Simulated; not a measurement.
# Cs2SbZnCl6, r2SCAN: a self-consistent calculation at fixed positions

Program: an electronic-structure code (development build), plane waves with its own PAW datasets. The cell is a known structure type with other elements put in, at an estimated volume. It was generated, and needn't be a real material.

## Input

Lengths are in Å, energies in eV and positions fractional. Keys for the starting density, mixing and convergence are left out.

```yaml
crystal:
  lattice:
    - [0.0, 5.333834, 5.333834]
    - [5.333834, 0.0, 5.333834]
    - [5.333834, 5.333834, 0.0]
  atoms:
    - { symbol: Cs, position: [0.25, 0.25, 0.25] }
    - { symbol: Cs, position: [0.75, 0.75, 0.75] }
    - { symbol: Sb, position: [0.0, 0.0, 0.0] }
    - { symbol: Zn, position: [0.5, 0.5, 0.5] }
    - { symbol: Cl, position: [0.75373, 0.24627, 0.24627] }
    - { symbol: Cl, position: [0.24627, 0.75373, 0.24627] }
    - { symbol: Cl, position: [0.24627, 0.75373, 0.75373] }
    - { symbol: Cl, position: [0.75373, 0.24627, 0.75373] }
    - { symbol: Cl, position: [0.24627, 0.24627, 0.75373] }
    - { symbol: Cl, position: [0.75373, 0.75373, 0.24627] }
kpoints:
  mp_grid: { grid: [3, 3, 3], shift: [0.0, 0.0, 0.0] }
magnetization:
  spin_polarized: false
scf:
  occupations: { method: fermi_dirac }
  lower_state_search: "off"
hamiltonian:
  pseudopotentials: { kind: paw }
  xc: r2scan
basis:
  ecutwfc: 500
```

## Result

- Free energy: -27712.6174 eV per cell, -2771.2617 eV per atom (its zero depends on the PAW datasets)
- Energy extrapolated to zero smearing: -27712.5787 eV per cell
- Valence electrons: 87
- k-points at the start of the run: 4
- Spin: not polarised

Electrons near each atom are the smooth valence density's integral over a sphere (radii in Å: Cs 1.40, Sb 1.40, Zn 1.40, Cl 1.28). The spheres may overlap, only waves up to 11 Å⁻¹ are summed, and the values aren't ionic charges.

| Atom | Electrons |
|---|---|
| Cs 1 | 6.68 |
| Cs 2 | 6.68 |
| Sb 3 | 12.86 |
| Zn 4 | 10.83 |
| Cl 5 | 6.22 |
| Cl 6 | 6.22 |
| Cl 7 | 6.22 |
| Cl 8 | 6.22 |
| Cl 9 | 6.22 |
| Cl 10 | 6.22 |

Long-wave Fourier components of the smooth valence density, as its integral over the cell times exp(-iG·r), in electrons:

| h k l | d, Å | Re | Im |
|---|---|---|---|
| 0 1 0 | 6.159 | 2.80 | 0.00 |
| 1 0 0 | 6.159 | 2.80 | 0.00 |
| 1 1 1 | 6.159 | 2.80 | 0.00 |
| 0 0 1 | 6.159 | 2.80 | 0.00 |
| 0 1 1 | 5.334 | 21.8 | 0.00 |
| 1 0 1 | 5.334 | 21.8 | 0.00 |
| 1 1 0 | 5.334 | 21.8 | 0.00 |
| 1 1 2 | 3.772 | 19.0 | 0.00 |
| 1 -1 0 | 3.772 | 19.0 | 0.00 |
| 1 2 1 | 3.772 | 19.0 | 0.00 |
| 2 1 1 | 3.772 | 19.0 | 0.00 |
| 0 1 -1 | 3.772 | 19.0 | 0.00 |
| 1 0 -1 | 3.772 | 19.0 | 0.00 |
| 1 -1 1 | 3.216 | 0.38 | 0.00 |

This state isn't known to be the ground state.
